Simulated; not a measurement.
# Ti3Pd5Hg3Eu3, r2SCAN: a self-consistent calculation at fixed positions

Program: an electronic-structure code (development build), plane waves with its own PAW datasets. The cell is a stack of two films. It was generated, and needn't be a real material.

## Input

Lengths are in Å, energies in eV and positions fractional. Keys for the starting density, mixing and convergence are left out.

```yaml
crystal:
  lattice:
    - [3.428228, -0.002902, -0.045539]
    - [0.002902, -3.379566, -0.00677]
    - [-0.352108, 0.052347, 26.887797]
  atoms:
    - { symbol: Ti, position: [0.474094, 0.590499, 0.28063] }
    - { symbol: Ti, position: [0.484243, 0.588686, 0.177561] }
    - { symbol: Pd, position: [0.967455, 0.103673, 0.331086] }
    - { symbol: Pd, position: [0.979225, 0.063959, 0.129557] }
    - { symbol: Pd, position: [0.983743, 0.064351, 0.235915] }
    - { symbol: Pd, position: [0.470108, 0.620252, 0.383484] }
    - { symbol: Pd, position: [0.502341, 0.573601, 0.077701] }
    - { symbol: Ti, position: [0.949321, 0.110947, 0.022788] }
    - { symbol: Hg, position: [0.931321, 0.45817, 0.456746] }
    - { symbol: Hg, position: [0.871211, 0.442761, 0.646929] }
    - { symbol: Hg, position: [0.907105, 0.458341, 0.841911] }
    - { symbol: Eu, position: [0.395606, 0.956272, 0.555364] }
    - { symbol: Eu, position: [0.385257, 0.952259, 0.745912] }
    - { symbol: Eu, position: [0.393301, 0.925809, 0.93045] }
kpoints:
  mp_grid: { grid: [5, 5, 1], shift: [0.0, 0.5, 0.5] }
magnetization:
  spin_polarized: false
scf:
  occupations: { method: fermi_dirac, width: 0.0139 }
hamiltonian:
  pseudopotentials: { kind: paw }
  xc: r2scan
basis:
  ecutwfc: 500
```

## Result

- Free energy: -110247.2449 eV per cell, -7874.8032 eV per atom (its zero depends on the PAW datasets)
- Energy extrapolated to zero smearing: -110247.2373 eV per cell
- Valence electrons: 237
- k-points at the start of the run: 13
- Spin: not polarised

Electrons near each atom are the smooth valence density's integral over a sphere (radii in Å: Ti 1.40, Pd 1.40, Hg 1.40, Eu 1.40). The spheres may overlap, only waves up to 11 Å⁻¹ are summed, and the values aren't ionic charges.

| Atom | Electrons |
|---|---|
| Ti 1 | 10.87 |
| Ti 2 | 10.78 |
| Pd 3 | 17.40 |
| Pd 4 | 17.42 |
| Pd 5 | 17.52 |
| Pd 6 | 17.29 |
| Pd 7 | 17.35 |
| Ti 8 | 10.60 |
| Hg 9 | 18.61 |
| Hg 10 | 18.57 |
| Hg 11 | 18.59 |
| Eu 12 | 14.71 |
| Eu 13 | 14.69 |
| Eu 14 | 14.77 |

Long-wave Fourier components of the smooth valence density, as its integral over the cell times exp(-iG·r), in electrons:

| h k l | d, Å | Re | Im |
|---|---|---|---|
| 0 0 1 | 26.881 | 1.09 | -34.0 |
| 0 0 2 | 13.440 | -12.3 | -0.48 |
| 0 0 3 | 8.960 | 0.08 | -8.41 |
| 0 0 4 | 6.720 | -21.0 | -8.07 |
| 0 0 5 | 5.376 | -7.79 | -8.68 |
| 0 0 6 | 4.480 | -7.37 | 4.12 |
| 0 0 7 | 3.840 | -6.27 | 3.60 |
| 1 0 0 | 3.427 | 13.4 | 7.24 |
| 1 0 -1 | 3.411 | -4.52 | 2.20 |
| 1 0 1 | 3.389 | -2.95 | -7.87 |
| 0 1 0 | 3.380 | -4.30 | -1.16 |
| 0 0 8 | 3.360 | 1.15 | 7.80 |
| 0 1 -1 | 3.355 | 17.1 | 6.56 |
| 0 1 1 | 3.352 | 17.4 | -5.72 |

This state isn't known to be the ground state.
